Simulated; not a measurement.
# Eu2N2, PBE +U: a self-consistent calculation at fixed positions

Program: an electronic-structure code (development build), plane waves with its own PAW datasets. The cell is a known structure type with other elements put in, at an estimated volume. It was generated, and needn't be a real material.

## Input

Lengths are in Å, energies in eV and positions fractional. Keys for the starting density, mixing and convergence are left out.

```yaml
crystal:
  lattice:
    - [2.44003413, 2.44003413, 0.0]
    - [-2.44003413, 2.44003413, 0.0]
    - [0.0, 0.0, 4.88006826]
  atoms:
    - { symbol: Eu, position: [0.0, 0.0, 0.0], spin: 6.0 }
    - { symbol: Eu, position: [0.5, 0.5, 0.5], spin: 6.0 }
    - { symbol: "N", position: [0.0, 0.0, 0.5] }
    - { symbol: "N", position: [0.5, 0.5, 0.0] }
kpoints:
  mp_grid: { grid: [5, 5, 4], shift: [0.5, 0.5, 0.0] }
magnetization:
  spin_polarized: true
scf:
  occupations: { method: fermi_dirac, width: 0.0153 }
hamiltonian:
  pseudopotentials: { kind: paw }
  xc: pbe
  hubbard:
    projectors: all-electron-ortho-atomic
    sites: [{ species: Eu, l: f, u_eff: 2.61 }]
basis:
  ecutwfc: 420
```

## Result

- Free energy: -18303.2205 eV per cell, -4575.8051 eV per atom (its zero depends on the PAW datasets)
- Energy extrapolated to zero smearing: -18303.2192 eV per cell
- Valence electrons: 44
- k-points at the start of the run: 51 (the crystal's symmetry wasn't imposed)
- Spin: collinear
- Total spin moment of the cell: about 12.0 μB

Electrons near each atom are the smooth valence density's integral over a sphere (radii in Å: Eu 1.40, N 1.02). The spheres may overlap, only waves up to 11 Å⁻¹ are summed, and the values aren't ionic charges. The spin moments are the program's own, from other spheres that don't overlap.

| Atom | Electrons | Spin moment, μB |
|---|---|---|
| Eu 1 | 14.94 | 6.02 |
| Eu 2 | 14.94 | 6.02 |
| N 3 | 4.85 | -0.27 |
| N 4 | 4.85 | -0.27 |

Long-wave Fourier components of the smooth valence density, as its integral over the cell times exp(-iG·r), in electrons:

| h k l | d, Å | Re | Im |
|---|---|---|---|
| 0 1 1 | 2.817 | 11.5 | 0.00 |
| 0 1 -1 | 2.817 | 11.5 | 0.00 |
| 1 0 1 | 2.817 | 11.5 | 0.00 |
| 1 0 -1 | 2.817 | 11.5 | 0.00 |
| 0 0 2 | 2.440 | 21.2 | 0.00 |
| 1 1 0 | 2.440 | 21.2 | 0.00 |
| 1 -1 0 | 2.440 | 21.2 | 0.00 |
| 0 2 0 | 1.725 | 11.7 | 0.00 |
| 1 1 2 | 1.725 | 11.7 | 0.00 |
| 1 1 -2 | 1.725 | 11.7 | 0.00 |
| 1 -1 2 | 1.725 | 11.7 | 0.00 |
| 1 -1 -2 | 1.725 | 11.7 | 0.00 |
| 2 0 0 | 1.725 | 11.8 | 0.00 |
| 2 0 1 | 1.627 | 0.05 | 0.00 |

This state isn't known to be the ground state.
